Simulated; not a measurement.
# ThSi2Mn2, HSE06: a self-consistent calculation at fixed positions

Program: an electronic-structure code (development build), plane waves with its own PAW datasets. The cell is strained, with displaced atoms. It was generated, and needn't be a real material.

## Input

Lengths are in Å, energies in eV and positions fractional. Keys for the starting density, mixing and convergence are left out.

```yaml
crystal:
  lattice:
    - [0.1314, 3.981855, -0.0655]
    - [3.982646, 0.1314, 0.003144]
    - [2.052921, 2.142091, -5.219451]
  atoms:
    - { symbol: Th, position: [0.978936, 0.987954, 0.01474], spin: 0.0 }
    - { symbol: Si, position: [0.404798, 0.395935, 0.205736], spin: 0.0 }
    - { symbol: Si, position: [0.610731, 0.629799, 0.771872], spin: 0.0 }
    - { symbol: Mn, position: [0.723981, 0.283726, 0.499666], spin: 4.5 }
    - { symbol: Mn, position: [0.289582, 0.726851, 0.501894], spin: -4.5 }
kpoints:
  mp_grid: { grid: [5, 5, 4], shift: [0, 0, 0] }
magnetization:
  spin_polarized: true
scf:
  occupations: { method: fermi_dirac }
hamiltonian:
  pseudopotentials: { kind: paw }
  xc: hse06
basis:
  ecutwfc: 420
```

## Result

- Free energy: -22306.1946 eV per cell, -4461.2389 eV per atom (its zero depends on the PAW datasets)
- Energy extrapolated to zero smearing: -22306.1695 eV per cell
- Valence electrons: 50
- k-points at the start of the run: 51
- Spin: collinear
- Total spin moment of the cell: about 0.0 μB

Electrons near each atom are the smooth valence density's integral over a sphere (radii in Å: Th 1.40, Si 1.40, Mn 1.40). The spheres may overlap, only waves up to 11 Å⁻¹ are summed, and the values aren't ionic charges. The spin moments are the program's own, from other spheres that don't overlap.

| Atom | Electrons | Spin moment, μB |
|---|---|---|
| Th 1 | 8.63 | 0.00 |
| Si 2 | 3.94 | 0.00 |
| Si 3 | 3.96 | 0.00 |
| Mn 4 | 14.64 | 3.58 |
| Mn 5 | 14.65 | -3.52 |

Long-wave Fourier components of the smooth valence density, as its integral over the cell times exp(-iG·r), in electrons:

| h k l | d, Å | Re | Im |
|---|---|---|---|
| 0 0 1 | 5.186 | -17.1 | -0.53 |
| 1 0 1 | 3.752 | 7.79 | -0.07 |
| 0 1 0 | 3.717 | -1.34 | 0.79 |
| 0 1 1 | 3.709 | 6.57 | -0.22 |
| 1 0 0 | 3.671 | -2.22 | 1.08 |
| 1 1 1 | 2.908 | -14.7 | 1.95 |
| 1 -1 0 | 2.722 | -13.5 | 0.39 |
| 1 0 2 | 2.652 | -0.63 | 0.15 |
| 0 1 -1 | 2.613 | 6.89 | 0.23 |
| 0 1 2 | 2.605 | 0.11 | -0.11 |
| 0 0 2 | 2.593 | 20.0 | -0.88 |
| 1 0 -1 | 2.567 | 6.75 | 0.36 |
| 1 1 2 | 2.561 | 21.3 | -1.54 |
| 1 1 0 | 2.513 | 20.9 | -0.93 |

This state isn't known to be the ground state.
